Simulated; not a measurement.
# Eu4S4C4N4, r2SCAN: a self-consistent calculation at fixed positions

Program: an electronic-structure code (development build), plane waves with its own PAW datasets. The cell is a known structure type with other elements put in, at an estimated volume. It was generated, and needn't be a real material.

## Input

Lengths are in Å, energies in eV and positions fractional. Keys for the starting density, mixing and convergence are left out.

```yaml
crystal:
  lattice:
    - [14.17916, 0.0, 0.0]
    - [0.0, 4.334287, 0.0]
    - [0.0, 0.0, 5.99806]
  atoms:
    - { symbol: Eu, position: [0.3919, 0.25, 0.9337] }
    - { symbol: Eu, position: [0.1081, 0.75, 0.4337] }
    - { symbol: Eu, position: [0.8919, 0.25, 0.5663] }
    - { symbol: Eu, position: [0.6081, 0.75, 0.0663] }
    - { symbol: S, position: [0.1856, 0.25, 0.1137] }
    - { symbol: S, position: [0.3144, 0.75, 0.6137] }
    - { symbol: S, position: [0.6856, 0.25, 0.3863] }
    - { symbol: S, position: [0.8144, 0.75, 0.8863] }
    - { symbol: C, position: [0.1127, 0.25, 0.8758] }
    - { symbol: C, position: [0.3873, 0.75, 0.3758] }
    - { symbol: C, position: [0.6127, 0.25, 0.6242] }
    - { symbol: C, position: [0.8873, 0.75, 0.1242] }
    - { symbol: "N", position: [0.0627, 0.25, 0.7066] }
    - { symbol: "N", position: [0.4373, 0.75, 0.2066] }
    - { symbol: "N", position: [0.5627, 0.25, 0.7934] }
    - { symbol: "N", position: [0.9373, 0.75, 0.2934] }
kpoints:
  mp_grid: { grid: [2, 4, 3], shift: [0.0, 0.5, 0.5] }
magnetization:
  spin_polarized: false
scf:
  occupations: { method: cold, width: 0.0837 }
hamiltonian:
  pseudopotentials: { kind: paw }
  xc: r2scan
basis:
  ecutwfc: 500
```

## Result

- Free energy: -41263.9045 eV per cell, -2578.9940 eV per atom (its zero depends on the PAW datasets)
- Energy extrapolated to zero smearing: -41263.9116 eV per cell
- Valence electrons: 128
- k-points at the start of the run: 12 (the crystal's symmetry wasn't imposed)
- Spin: not polarised

Electrons near each atom are the smooth valence density's integral over a sphere (radii in Å: Eu 1.40, S 1.32, C 1.06, N 1.02). The spheres may overlap, only waves up to 11 Å⁻¹ are summed, and the values aren't ionic charges.

| Atom | Electrons |
|---|---|
| Eu 1 | 14.73 |
| Eu 2 | 14.73 |
| Eu 3 | 14.73 |
| Eu 4 | 14.73 |
| S 5 | 5.49 |
| S 6 | 5.49 |
| S 7 | 5.49 |
| S 8 | 5.49 |
| C 9 | 4.47 |
| C 10 | 4.47 |
| C 11 | 4.47 |
| C 12 | 4.47 |
| N 13 | 5.23 |
| N 14 | 5.23 |
| N 15 | 5.23 |
| N 16 | 5.23 |

Long-wave Fourier components of the smooth valence density, as its integral over the cell times exp(-iG·r), in electrons:

| h k l | d, Å | Re | Im |
|---|---|---|---|
| 2 0 0 | 7.090 | 13.8 | 0.00 |
| 1 0 1 | 5.524 | -31.2 | 0.00 |
| 1 0 -1 | 5.524 | -31.2 | 0.00 |
| 2 0 1 | 4.579 | -8.15 | 0.00 |
| 2 0 -1 | 4.579 | 8.15 | 0.00 |
| 3 0 1 | 3.712 | 3.06 | 0.00 |
| 3 0 -1 | 3.712 | 3.06 | 0.00 |
| 2 1 0 | 3.698 | 12.7 | -0.01 |
| 2 -1 0 | 3.698 | -12.7 | -0.01 |
| 4 0 0 | 3.545 | -50.5 | 0.00 |
| 0 1 1 | 3.513 | 31.2 | 0.02 |
| 0 1 -1 | 3.513 | -31.2 | -0.02 |
| 1 1 1 | 3.410 | -36.5 | 0.00 |
| 1 1 -1 | 3.410 | -36.5 | 0.00 |

This state isn't known to be the ground state.
